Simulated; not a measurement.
# Se4I4P4, PBE: a self-consistent calculation at fixed positions

Program: an electronic-structure code (development build), plane waves with its own PAW datasets. The cell is a known structure type with other elements put in, then strained and with its atoms displaced. It was generated, and needn't be a real material.

## Input

Lengths are in Å, energies in eV and positions fractional. Keys for the starting density, mixing and convergence are left out.

```yaml
crystal:
  lattice:
    - [8.627879, 0.136525, -0.004682]
    - [0.064702, 4.183605, -0.017308]
    - [-0.649148, -0.050487, 9.765768]
  atoms:
    - { symbol: Se, position: [0.075683, 0.037496, 0.178646] }
    - { symbol: Se, position: [0.395543, 0.568515, 0.32298] }
    - { symbol: Se, position: [0.896282, 0.959441, 0.816599] }
    - { symbol: Se, position: [0.608051, 0.486437, 0.68208] }
    - { symbol: I, position: [0.281102, 0.483001, 0.919204] }
    - { symbol: I, position: [0.238144, 0.984147, 0.568257] }
    - { symbol: I, position: [0.732134, 0.509193, 0.096097] }
    - { symbol: I, position: [0.771897, 0.023265, 0.414626] }
    - { symbol: P, position: [0.350941, 0.155868, 0.13296] }
    - { symbol: P, position: [0.148214, 0.624754, 0.357585] }
    - { symbol: P, position: [0.644783, 0.880964, 0.867507] }
    - { symbol: P, position: [0.844556, 0.363859, 0.641485] }
kpoints:
  mp_grid: { grid: [2, 4, 2], shift: [0.5, 0.0, 0.0] }
magnetization:
  spin_polarized: false
scf:
  occupations: { method: fermi_dirac }
  lower_state_search: "off"
hamiltonian:
  pseudopotentials: { kind: paw }
  xc: pbe
basis:
  ecutwfc: 420
```

## Result

- Free energy: -54950.2331 eV per cell, -4579.1861 eV per atom (its zero depends on the PAW datasets)
- Energy extrapolated to zero smearing: -54950.2302 eV per cell
- Valence electrons: 152
- k-points at the start of the run: 8
- Spin: not polarised

Electrons near each atom are the smooth valence density's integral over a sphere (radii in Å: Se 1.40, I 1.40, P 1.39). The spheres may overlap, only waves up to 11 Å⁻¹ are summed, and the values aren't ionic charges.

| Atom | Electrons |
|---|---|
| Se 1 | 14.84 |
| Se 2 | 15.03 |
| Se 3 | 14.99 |
| Se 4 | 15.10 |
| I 5 | 15.05 |
| I 6 | 15.04 |
| I 7 | 14.99 |
| I 8 | 15.01 |
| P 9 | 4.15 |
| P 10 | 4.38 |
| P 11 | 4.22 |
| P 12 | 4.45 |

Long-wave Fourier components of the smooth valence density, as its integral over the cell times exp(-iG·r), in electrons:

| h k l | d, Å | Re | Im |
|---|---|---|---|
| 0 0 1 | 9.765 | -1.03 | -2.48 |
| 1 0 0 | 8.606 | 0.04 | 2.62 |
| 1 0 -1 | 6.681 | 18.0 | 3.26 |
| 1 0 1 | 6.253 | -3.09 | -1.27 |
| 0 0 2 | 4.883 | -9.07 | 0.51 |
| 1 0 -2 | 4.374 | -5.72 | -4.73 |
| 2 0 0 | 4.303 | -35.7 | 5.30 |
| 0 1 0 | 4.182 | 0.13 | 2.72 |
| 1 0 2 | 4.130 | 1.77 | -8.16 |
| 2 0 -1 | 4.038 | 3.32 | 2.66 |
| 0 1 -1 | 3.856 | -16.9 | -1.40 |
| 2 0 1 | 3.844 | 3.78 | -0.98 |
| 0 1 1 | 3.833 | -17.2 | -2.84 |
| 1 1 0 | 3.808 | 42.3 | -2.25 |

This state isn't known to be the ground state.
